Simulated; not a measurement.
# N2F6H6Ga2, PBE: a self-consistent calculation at fixed positions

Program: an electronic-structure code (development build), plane waves with its own PAW datasets. The cell comes from a database entry, at a slightly scaled volume.

## Input

Lengths are in Å, energies in eV and positions fractional. Keys for the starting density, mixing and convergence are left out.

```yaml
crystal:
  lattice:
    - [-5.456871, 0.0, 0.0]
    - [0.0, -5.456871, 0.0]
    - [0.0, 2.728436, 4.942847]
  atoms:
    - { symbol: "N", position: [0.769, 0.34, 0.18] }
    - { symbol: "N", position: [0.231, 0.84, 0.18] }
    - { symbol: F, position: [0.7237, 0.958, 0.416] }
    - { symbol: F, position: [0.2763, 0.458, 0.416] }
    - { symbol: F, position: [0.5, 0.4076, 0.8152] }
    - { symbol: F, position: [0.5, 0.9076, 0.8152] }
    - { symbol: H, position: [0.717293, 0.545503, 0.270156] }
    - { symbol: H, position: [0.282707, 0.724653, 0.270156] }
    - { symbol: H, position: [0.282707, 0.045503, 0.270156] }
    - { symbol: H, position: [0.717293, 0.224653, 0.270156] }
    - { symbol: Ga, position: [0.7495, 0.1532, 0.8064] }
    - { symbol: Ga, position: [0.2505, 0.6532, 0.8064] }
    - { symbol: H, position: [0.935, 0.367, 0.234] }
    - { symbol: H, position: [0.065, 0.867, 0.234] }
    - { symbol: F, position: [0.0, 0.3878, 0.7756] }
    - { symbol: F, position: [0.0, 0.8878, 0.7756] }
kpoints:
  mp_grid: { grid: [4, 4, 4], shift: [0.5, 0.0, 0.5] }
magnetization:
  spin_polarized: false
scf:
  occupations: { method: fermi_dirac }
  lower_state_search: "off"
hamiltonian:
  pseudopotentials: { kind: paw }
  xc: pbe
basis:
  ecutwfc: 420
```

## Result

- Free energy: -13286.5408 eV per cell, -830.4088 eV per atom (its zero depends on the PAW datasets)
- Energy extrapolated to zero smearing: -13286.5408 eV per cell
- Valence electrons: 84
- k-points at the start of the run: 12
- Spin: not polarised

Electrons near each atom are the smooth valence density's integral over a sphere (radii in Å: N 1.02, F 0.96, H 0.66, Ga 1.40). The spheres may overlap, only waves up to 11 Å⁻¹ are summed, and the values aren't ionic charges.

| Atom | Electrons |
|---|---|
| N 1 | 5.67 |
| N 2 | 5.67 |
| F 3 | 6.70 |
| F 4 | 6.70 |
| F 5 | 6.76 |
| F 6 | 6.76 |
| H 7 | 0.93 |
| H 8 | 0.93 |
| H 9 | 0.93 |
| H 10 | 0.93 |
| Ga 11 | 13.14 |
| Ga 12 | 13.14 |
| H 13 | 1.12 |
| H 14 | 1.12 |
| F 15 | 6.76 |
| F 16 | 6.76 |

Long-wave Fourier components of the smooth valence density, as its integral over the cell times exp(-iG·r), in electrons:

| h k l | d, Å | Re | Im |
|---|---|---|---|
| 1 0 0 | 5.457 | -0.41 | 0.00 |
| 0 0 1 | 4.943 | 7.09 | 26.0 |
| 1 0 1 | 3.663 | -0.58 | 0.28 |
| 1 0 -1 | 3.663 | -0.58 | -0.28 |
| 1 1 0 | 3.595 | 20.7 | 16.9 |
| 1 1 -1 | 3.595 | 20.7 | -16.9 |
| 1 -1 0 | 3.595 | -20.7 | 16.9 |
| 1 -1 1 | 3.595 | -20.7 | -16.9 |
| 0 2 -1 | 2.728 | -13.5 | 0.00 |
| 2 0 0 | 2.728 | -13.5 | 0.00 |
| 1 1 1 | 2.506 | 1.18 | 2.11 |
| 1 1 -2 | 2.506 | 1.18 | -2.11 |
| 1 -1 2 | 2.506 | -1.18 | -2.11 |
| 1 -1 -1 | 2.506 | -1.18 | 2.11 |

This state isn't known to be the ground state.
